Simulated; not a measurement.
# H2Y2C, PBE: a self-consistent calculation at fixed positions

Program: an electronic-structure code (development build), plane waves with its own PAW datasets. The cell matches entry 1531885 of the Crystallography Open Database, at 0.989 times its volume per atom.

## Input

Lengths are in Å, energies in eV and positions fractional. Keys for the starting density, mixing and convergence are left out.

```yaml
crystal:
  lattice:
    - [1.820854, 3.15381, 0.0]
    - [-1.820854, 3.15381, 0.0]
    - [0.0, 0.0, 5.974511]
  atoms:
    - { symbol: H, position: [0.3333, 0.3334, 0.607] }
    - { symbol: H, position: [0.6667, 0.6666, 0.393] }
    - { symbol: "Y", position: [0.3333, 0.3334, 0.2265] }
    - { symbol: "Y", position: [0.6667, 0.6666, 0.7735] }
    - { symbol: C, position: [0.0, 0.0, 0.0] }
kpoints:
  mp_grid: { grid: [6, 6, 3], shift: [0.0, 0.0, 0.5] }
magnetization:
  spin_polarized: false
scf:
  occupations: { method: fermi_dirac }
  lower_state_search: "off"
hamiltonian:
  pseudopotentials: { kind: paw }
  xc: pbe
basis:
  ecutwfc: 420
```

## Result

- Free energy: -7982.7713 eV per cell, -1596.5543 eV per atom (its zero depends on the PAW datasets)
- Energy extrapolated to zero smearing: -7982.7615 eV per cell
- Valence electrons: 28
- k-points at the start of the run: 34
- Spin: not polarised

Electrons near each atom are the smooth valence density's integral over a sphere (radii in Å: H 0.66, Y 1.40, C 1.06). The spheres may overlap, only waves up to 11 Å⁻¹ are summed, and the values aren't ionic charges.

| Atom | Electrons |
|---|---|
| H 1 | 0.68 |
| H 2 | 0.68 |
| Y 3 | 8.97 |
| Y 4 | 8.97 |
| C 5 | 3.68 |

Long-wave Fourier components of the smooth valence density, as its integral over the cell times exp(-iG·r), in electrons:

| h k l | d, Å | Re | Im |
|---|---|---|---|
| 0 0 1 | 5.974 | 4.88 | 0.00 |
| 0 1 0 | 3.154 | -3.78 | 0.00 |
| 1 0 0 | 3.154 | -3.78 | 0.00 |
| 1 1 0 | 3.154 | -3.78 | 0.00 |
| 0 0 2 | 2.987 | -7.23 | 0.00 |
| 0 1 1 | 2.789 | -5.34 | 0.00 |
| 0 1 -1 | 2.789 | 9.68 | 0.00 |
| 1 0 1 | 2.789 | -5.34 | 0.00 |
| 1 0 -1 | 2.789 | 9.68 | 0.00 |
| 1 1 1 | 2.789 | 9.68 | 0.00 |
| 1 1 -1 | 2.789 | -5.34 | 0.00 |
| 0 1 2 | 2.169 | 1.88 | 0.00 |
| 0 1 -2 | 2.169 | 7.04 | 0.00 |
| 1 0 2 | 2.169 | 1.87 | 0.00 |

This state isn't known to be the ground state.
